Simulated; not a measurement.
# Se6Al4, a composed functional: a self-consistent calculation at fixed positions

Program: an electronic-structure code (development build), plane waves with its own PAW datasets. The cell is a crystal's, with a point defect. It was generated, and needn't be a real material.

## Input

Lengths are in Å, energies in eV and positions fractional. Keys for the starting density, mixing and convergence are left out.

```yaml
crystal:
  lattice:
    - [-0.08893, 6.859742, -0.06758]
    - [6.023958, -3.507041, -0.198655]
    - [4.120808, 0.012977, -6.536929]
  atoms:
    - { symbol: Se, position: [0.747951, 0.355193, 0.029848] }
    - { symbol: Se, position: [0.616369, 0.326659, 0.500025] }
    - { symbol: Se, position: [0.065133, 0.971509, 0.994809] }
    - { symbol: Al, position: [0.885135, 0.96898, 0.487224] }
    - { symbol: Se, position: [0.381572, 0.667065, 0.998232] }
    - { symbol: Se, position: [0.255232, 0.679484, 0.494751] }
    - { symbol: Al, position: [0.454714, 0.087778, 0.880667] }
    - { symbol: Al, position: [0.62575, 0.069743, 0.38706] }
    - { symbol: Se, position: [0.136929, 0.421544, 0.86204] }
    - { symbol: Al, position: [0.302077, 0.436078, 0.378986] }
kpoints:
  mp_grid: { grid: [3, 4, 3], shift: [0.5, 0.0, 0.5] }
magnetization:
  spin_polarized: false
scf:
  occupations: { method: fermi_dirac }
  lower_state_search: "off"
hamiltonian:
  pseudopotentials: { kind: paw }
  xc: { exchange: { pbe: 0.33, slater: 0.67 }, correlation: lyp }
basis:
  ecutwfc: 420
```

## Result

- Free energy: -34365.8831 eV per cell, -3436.5883 eV per atom (its zero depends on the PAW datasets)
- Energy extrapolated to zero smearing: -34365.8026 eV per cell
- Valence electrons: 108
- k-points at the start of the run: 19
- Spin: not polarised

Electrons near each atom are the smooth valence density's integral over a sphere (radii in Å: Se 1.40, Al 1.40). The spheres may overlap, only waves up to 11 Å⁻¹ are summed, and the values aren't ionic charges.

| Atom | Electrons |
|---|---|
| Se 1 | 15.04 |
| Se 2 | 15.09 |
| Se 3 | 14.92 |
| Al 4 | 1.92 |
| Se 5 | 15.17 |
| Se 6 | 15.20 |
| Al 7 | 2.16 |
| Al 8 | 2.64 |
| Se 9 | 15.04 |
| Al 10 | 2.04 |

Long-wave Fourier components of the smooth valence density, as its integral over the cell times exp(-iG·r), in electrons:

| h k l | d, Å | Re | Im |
|---|---|---|---|
| 0 0 1 | 6.371 | 20.0 | 6.85 |
| 0 1 1 | 5.800 | 5.07 | -6.81 |
| 1 -1 0 | 5.720 | -21.7 | 5.11 |
| 1 0 0 | 5.545 | -1.62 | -16.0 |
| 1 -1 -1 | 5.119 | 19.2 | 9.97 |
| 1 0 1 | 5.118 | 28.1 | 2.49 |
| 0 1 0 | 4.932 | -22.8 | -4.54 |
| 0 1 2 | 3.846 | -6.95 | -1.54 |
| 1 -1 1 | 3.720 | 0.31 | 9.92 |
| 1 0 -1 | 3.624 | 6.70 | -9.85 |
| 1 -2 -1 | 3.483 | -0.51 | -28.8 |
| 2 -1 0 | 3.428 | 47.1 | 0.28 |
| 1 1 1 | 3.404 | -0.78 | -30.8 |
| 1 0 2 | 3.277 | 6.20 | 3.30 |

This state isn't known to be the ground state.
